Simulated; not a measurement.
# Hg2Eu2, a composed functional: a self-consistent calculation at fixed positions

Program: an electronic-structure code (development build), plane waves with its own PAW datasets. The cell is strained, with displaced atoms. It was generated, and needn't be a real material.

## Input

Lengths are in Å, energies in eV and positions fractional. Keys for the starting density, mixing and convergence are left out.

```yaml
crystal:
  lattice:
    - [3.957819, -0.055931, -3.963475]
    - [-0.043328, 3.889152, 0.012603]
    - [3.920389, -0.030726, 3.926045]
  atoms:
    - { symbol: Hg, position: [0.017946, 0.529739, 0.519711] }
    - { symbol: Hg, position: [0.479833, 0.429417, 0.066023] }
    - { symbol: Eu, position: [0.008526, 0.090648, 0.03571] }
    - { symbol: Eu, position: [0.52398, 0.915679, 0.537604] }
kpoints:
  mp_grid: { grid: [3, 5, 3], shift: [0.0, 0.0, 0.0] }
magnetization:
  spin_polarized: false
scf:
  occupations: { method: fermi_dirac }
  lower_state_search: "off"
hamiltonian:
  pseudopotentials: { kind: paw }
  xc:
    exchange: { pbe: { weight: 1.0, kappa: 1.261, mu: 0.156 } }
    correlation: pbe
basis:
  ecutwfc: 420
```

## Result

- Free energy: -44807.5084 eV per cell, -11201.8771 eV per atom (its zero depends on the PAW datasets)
- Energy extrapolated to zero smearing: -44806.6141 eV per cell
- Valence electrons: 74
- k-points at the start of the run: 23
- Spin: not polarised

Electrons near each atom are the smooth valence density's integral over a sphere (radii in Å: Hg 1.40, Eu 1.40). The spheres may overlap, only waves up to 11 Å⁻¹ are summed, and the values aren't ionic charges.

| Atom | Electrons |
|---|---|
| Hg 1 | 18.60 |
| Hg 2 | 18.61 |
| Eu 3 | 14.70 |
| Eu 4 | 14.68 |

Long-wave Fourier components of the smooth valence density, as its integral over the cell times exp(-iG·r), in electrons:

| h k l | d, Å | Re | Im |
|---|---|---|---|
| 1 0 0 | 5.600 | 0.17 | -2.80 |
| 0 0 1 | 5.548 | -1.30 | -4.68 |
| 1 0 -1 | 3.945 | -4.68 | -4.95 |
| 1 0 1 | 3.938 | -6.90 | 0.14 |
| 0 1 0 | 3.888 | -8.36 | -4.05 |
| 1 -1 0 | 3.225 | 0.33 | 6.36 |
| 0 1 -1 | 3.201 | 6.78 | -21.3 |
| 0 1 1 | 3.168 | -3.21 | -14.5 |
| 1 1 0 | 3.164 | -2.68 | 1.27 |
| 2 0 0 | 2.800 | 40.3 | -3.32 |
| 1 -1 1 | 2.798 | 34.5 | -13.0 |
| 1 -1 -1 | 2.778 | 37.7 | 5.62 |
| 0 0 2 | 2.774 | 35.1 | -19.4 |
| 1 1 -1 | 2.760 | 33.2 | 9.29 |

This state isn't known to be the ground state.
